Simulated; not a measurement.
# PdTe2, a composed functional: a self-consistent calculation at fixed positions

Program: an electronic-structure code (development build), plane waves with its own PAW datasets. The cell is strained, with displaced atoms. It was generated, and needn't be a real material.

## Input

Lengths are in Å, energies in eV and positions fractional. Keys for the starting density, mixing and convergence are left out.

```yaml
crystal:
  lattice:
    - [2.01927, 3.469794, 0.010905]
    - [-2.023856, 3.472442, 0.004614]
    - [0.007989, 0.011378, 5.128709]
  atoms:
    - { symbol: Pd, position: [0.014685, 0.003925, 0.954569] }
    - { symbol: Te, position: [0.341171, 0.318829, 0.230081] }
    - { symbol: Te, position: [0.658872, 0.66948, 0.749826] }
kpoints:
  mp_grid: { grid: [5, 5, 4], shift: [0.5, 0.0, 0.0] }
magnetization:
  spin_polarized: false
scf:
  occupations: { method: methfessel_paxton, width: 0.1392 }
  lower_state_search: "off"
hamiltonian:
  pseudopotentials: { kind: paw }
  xc: { exchange: { pbe: 0.48, rpw86: 0.52 }, correlation: pbe }
basis:
  ecutwfc: 420
```

## Result

- Free energy: -21009.9758 eV per cell, -7003.3253 eV per atom (its zero depends on the PAW datasets)
- Energy extrapolated to zero smearing: -21009.9759 eV per cell
- Valence electrons: 50
- k-points at the start of the run: 51
- Spin: not polarised

Electrons near each atom are the smooth valence density's integral over a sphere (radii in Å: Pd 1.40, Te 1.40). The spheres may overlap, only waves up to 11 Å⁻¹ are summed, and the values aren't ionic charges.

| Atom | Electrons |
|---|---|
| Pd 1 | 17.64 |
| Te 2 | 14.09 |
| Te 3 | 14.23 |

Long-wave Fourier components of the smooth valence density, as its integral over the cell times exp(-iG·r), in electrons:

| h k l | d, Å | Re | Im |
|---|---|---|---|
| 0 0 1 | 5.129 | 16.3 | 4.40 |
| 0 1 0 | 3.496 | 3.43 | -0.66 |
| 1 0 0 | 3.492 | 1.49 | -1.19 |
| 1 1 0 | 3.471 | 2.24 | -1.89 |
| 1 0 1 | 2.893 | -4.70 | 1.16 |
| 0 1 -1 | 2.889 | 26.3 | -3.88 |
| 0 1 1 | 2.888 | -5.65 | 1.24 |
| 1 1 1 | 2.881 | 26.0 | 3.39 |
| 1 0 -1 | 2.880 | 25.0 | -5.10 |
| 1 1 -1 | 2.869 | -5.76 | -3.97 |
| 0 0 2 | 2.564 | -7.39 | 3.44 |
| 1 0 2 | 2.072 | 12.3 | 4.25 |
| 0 1 -2 | 2.068 | 13.4 | -4.99 |
| 0 1 2 | 2.067 | 10.8 | 4.70 |

This state isn't known to be the ground state.
